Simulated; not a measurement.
# H3MgK, a composed functional: a self-consistent calculation at fixed positions

Program: an electronic-structure code (development build), plane waves with its own PAW datasets. The cell matches entry 1539294 of the Crystallography Open Database, at 0.978 times its volume per atom.

## Input

Lengths are in Å, energies in eV and positions fractional. Keys for the starting density, mixing and convergence are left out.

```yaml
crystal:
  lattice:
    - [3.995384, 0.0, 0.0]
    - [0.0, 3.995384, 0.0]
    - [0.0, 0.0, 3.995384]
  atoms:
    - { symbol: H, position: [0.0, 0.5, 0.5] }
    - { symbol: H, position: [0.5, 0.0, 0.5] }
    - { symbol: H, position: [0.5, 0.5, 0.0] }
    - { symbol: Mg, position: [0.5, 0.5, 0.5] }
    - { symbol: K, position: [0.0, 0.0, 0.0] }
kpoints:
  mp_grid: { grid: [5, 5, 5], shift: [0.5, 0.5, 0.5] }
magnetization:
  spin_polarized: false
scf:
  occupations: { method: fermi_dirac }
  lower_state_search: "off"
hamiltonian:
  pseudopotentials: { kind: paw }
  xc: { exchange: { rpw86: 0.39, rpbe: 0.61 }, correlation: lda }
basis:
  ecutwfc: 420
```

## Result

- Free energy: -3561.2990 eV per cell, -712.2598 eV per atom (its zero depends on the PAW datasets)
- Energy extrapolated to zero smearing: -3561.2990 eV per cell
- Valence electrons: 22
- k-points at the start of the run: 10
- Spin: not polarised

Electrons near each atom are the smooth valence density's integral over a sphere (radii in Å: H 0.66, Mg 1.40, K 1.40). The spheres may overlap, only waves up to 11 Å⁻¹ are summed, and the values aren't ionic charges.

| Atom | Electrons |
|---|---|
| H 1 | 0.72 |
| H 2 | 0.72 |
| H 3 | 0.72 |
| Mg 4 | 8.96 |
| K 5 | 7.88 |

Long-wave Fourier components of the smooth valence density, as its integral over the cell times exp(-iG·r), in electrons:

| h k l | d, Å | Re | Im |
|---|---|---|---|
| 0 0 1 | 3.995 | -2.62 | 0.00 |
| 0 1 0 | 3.995 | -2.62 | 0.00 |
| 1 0 0 | 3.995 | -2.62 | 0.00 |
| 0 1 1 | 2.825 | 10.9 | 0.00 |
| 0 1 -1 | 2.825 | 10.9 | 0.00 |
| 1 0 1 | 2.825 | 10.9 | 0.00 |
| 1 0 -1 | 2.825 | 10.9 | 0.00 |
| 1 1 0 | 2.825 | 10.9 | 0.00 |
| 1 -1 0 | 2.825 | 10.9 | 0.00 |
| 1 1 1 | 2.307 | -0.50 | 0.00 |
| 1 1 -1 | 2.307 | -0.50 | 0.00 |
| 1 -1 1 | 2.307 | -0.50 | 0.00 |
| 1 -1 -1 | 2.307 | -0.50 | 0.00 |
| 0 0 2 | 1.998 | 10.4 | 0.00 |

This state isn't known to be the ground state.
